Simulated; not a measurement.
# Nb5O9Ba2, revPBE: a self-consistent calculation at fixed positions

Program: an electronic-structure code (development build), plane waves with its own PAW datasets. The cell is strained, with displaced atoms. It was generated, and needn't be a real material.

## Input

Lengths are in Å, energies in eV and positions fractional. Keys for the starting density, mixing and convergence are left out.

```yaml
crystal:
  lattice:
    - [4.139963, 0.036574, -0.000142]
    - [0.036574, 4.051124, 0.030858]
    - [-0.000418, 0.090496, 12.149238]
  atoms:
    - { symbol: Nb, position: [0.952257, 0.469561, 0.490333] }
    - { symbol: Nb, position: [0.520691, 0.005282, 0.510153] }
    - { symbol: O, position: [0.986333, 0.002844, 0.498639] }
    - { symbol: O, position: [0.4939, 0.464572, 0.155465] }
    - { symbol: O, position: [0.494015, 0.507128, 0.856045] }
    - { symbol: Ba, position: [0.01955, 0.021198, 0.165539] }
    - { symbol: Ba, position: [0.943053, 0.0382, 0.847765] }
    - { symbol: Nb, position: [0.493024, 0.503228, 0.339065] }
    - { symbol: Nb, position: [0.497195, 0.492356, 0.671504] }
    - { symbol: Nb, position: [0.497394, 0.523806, 5.4e-05] }
    - { symbol: O, position: [0.490016, 0.97296, 0.999425] }
    - { symbol: O, position: [0.999246, 0.497522, 0.992238] }
    - { symbol: O, position: [0.492515, 0.015462, 0.295566] }
    - { symbol: O, position: [0.970324, 0.529632, 0.299234] }
    - { symbol: O, position: [0.481298, 0.969135, 0.705434] }
    - { symbol: O, position: [0.988188, 0.510228, 0.695902] }
kpoints:
  mp_grid: { grid: [4, 5, 2], shift: [0.0, 0.5, 0.5] }
magnetization:
  spin_polarized: false
scf:
  occupations: { method: fermi_dirac }
  lower_state_search: "off"
hamiltonian:
  pseudopotentials: { kind: paw }
  xc: revpbe
basis:
  ecutwfc: 420
```

## Result

- Free energy: -39829.8197 eV per cell, -2489.3637 eV per atom (its zero depends on the PAW datasets)
- Energy extrapolated to zero smearing: -39829.7469 eV per cell
- Valence electrons: 139
- k-points at the start of the run: 20
- Spin: not polarised

Electrons near each atom are the smooth valence density's integral over a sphere (radii in Å: Nb 1.40, O 0.95, Ba 1.40). The spheres may overlap, only waves up to 11 Å⁻¹ are summed, and the values aren't ionic charges.

| Atom | Electrons |
|---|---|
| Nb 1 | 11.92 |
| Nb 2 | 11.82 |
| O 3 | 5.90 |
| O 4 | 5.78 |
| O 5 | 5.89 |
| Ba 6 | 7.51 |
| Ba 7 | 7.52 |
| Nb 8 | 11.70 |
| Nb 9 | 11.72 |
| Nb 10 | 12.78 |
| O 11 | 5.84 |
| O 12 | 5.76 |
| O 13 | 5.72 |
| O 14 | 5.72 |
| O 15 | 5.74 |
| O 16 | 5.70 |

Long-wave Fourier components of the smooth valence density, as the integral over the cell of the density times exp(-iG·r), in electrons:

| h k l | d, Å | Re | Im |
|---|---|---|---|
| 0 0 1 | 12.148 | -9.02 | -0.03 |
| 0 0 2 | 6.074 | 10.5 | 1.83 |
| 1 0 0 | 4.139 | -22.0 | 4.70 |
| 0 1 0 | 4.050 | -21.0 | -1.38 |
| 0 0 3 | 4.049 | 9.55 | 1.72 |
| 1 0 -1 | 3.919 | -4.03 | -2.71 |
| 1 0 1 | 3.918 | -6.53 | -5.34 |
| 0 1 1 | 3.860 | -5.98 | 2.39 |
| 0 1 -1 | 3.825 | -3.73 | 1.89 |
| 1 0 -2 | 3.421 | 6.40 | 1.62 |
| 1 0 2 | 3.420 | 1.72 | 4.52 |
| 0 1 2 | 3.393 | 2.85 | -2.72 |
| 0 1 -2 | 3.347 | 4.09 | 2.25 |
| 0 0 4 | 3.037 | 21.2 | 3.97 |

This state isn't known to be the ground state.
